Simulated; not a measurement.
# Co3Ta, a composed functional: a self-consistent calculation at fixed positions

Program: an electronic-structure code (development build), plane waves with its own PAW datasets. The cell is strained, with displaced atoms. It was generated, and needn't be a real material.

## Input

Lengths are in Å, energies in eV and positions fractional. Keys for the starting density, mixing and convergence are left out.

```yaml
crystal:
  lattice:
    - [3.742482, -0.012398, -0.009634]
    - [-0.012398, 3.720068, -0.03154]
    - [-0.009634, -0.03154, 3.720184]
  atoms:
    - { symbol: Co, position: [0.970353, 0.452913, 0.50047] }
    - { symbol: Co, position: [0.54444, 0.038653, 0.482189] }
    - { symbol: Co, position: [0.487504, 0.465119, 0.996088] }
    - { symbol: Ta, position: [0.974218, 0.948415, 0.064201] }
kpoints:
  mp_grid: { grid: [3, 3, 3], shift: [0, 0, 0] }
magnetization:
  spin_polarized: false
scf:
  occupations: { method: fermi_dirac }
hamiltonian:
  pseudopotentials: { kind: paw }
  xc: { exchange: pbesol, correlation: pbesol, exx: { coeff: 0.162 } }
basis:
  ecutwfc: 420
```

## Result

The hybrid ran on the mesh above. Its free energy and density were then corrected to a 5×5×5 mesh, by adding the change that a PBEsol run showed between the two meshes.

- Free energy: -25119.8065 eV per cell, -6279.9516 eV per atom (its zero depends on the PAW datasets)
- Valence electrons: 64
- k-points at the start of the run: 14
- Spin: not polarised

Electrons near each atom are the smooth valence density's integral over a sphere (radii in Å: Co 1.39, Ta 1.40). The spheres may overlap, only waves up to 11 Å⁻¹ are summed, and the values aren't ionic charges.

| Atom | Electrons |
|---|---|
| Co 1 | 17.13 |
| Co 2 | 17.25 |
| Co 3 | 16.97 |
| Ta 4 | 11.37 |

Long-wave Fourier components of the smooth valence density, as its integral over the cell times exp(-iG·r), in electrons:

| h k l | d, Å | Re | Im |
|---|---|---|---|
| 1 0 0 | 3.742 | -5.57 | 6.68 |
| 0 0 1 | 3.720 | -6.38 | -4.42 |
| 0 1 0 | 3.720 | -5.70 | -7.84 |
| 0 1 -1 | 2.653 | -7.22 | 8.99 |
| 1 -1 0 | 2.647 | -6.35 | -0.76 |
| 1 0 -1 | 2.645 | -7.80 | -4.37 |
| 1 0 1 | 2.631 | -6.31 | -6.64 |
| 1 1 0 | 2.629 | -4.51 | 6.43 |
| 0 1 1 | 2.608 | -6.34 | 1.61 |
| 1 -1 1 | 2.165 | 33.7 | -3.70 |
| 1 1 -1 | 2.163 | 29.4 | 4.49 |
| 1 -1 -1 | 2.148 | 33.8 | -3.34 |
| 1 1 1 | 2.131 | 31.5 | 4.14 |
| 2 0 0 | 1.871 | 27.6 | 0.84 |

This state isn't known to be the ground state.
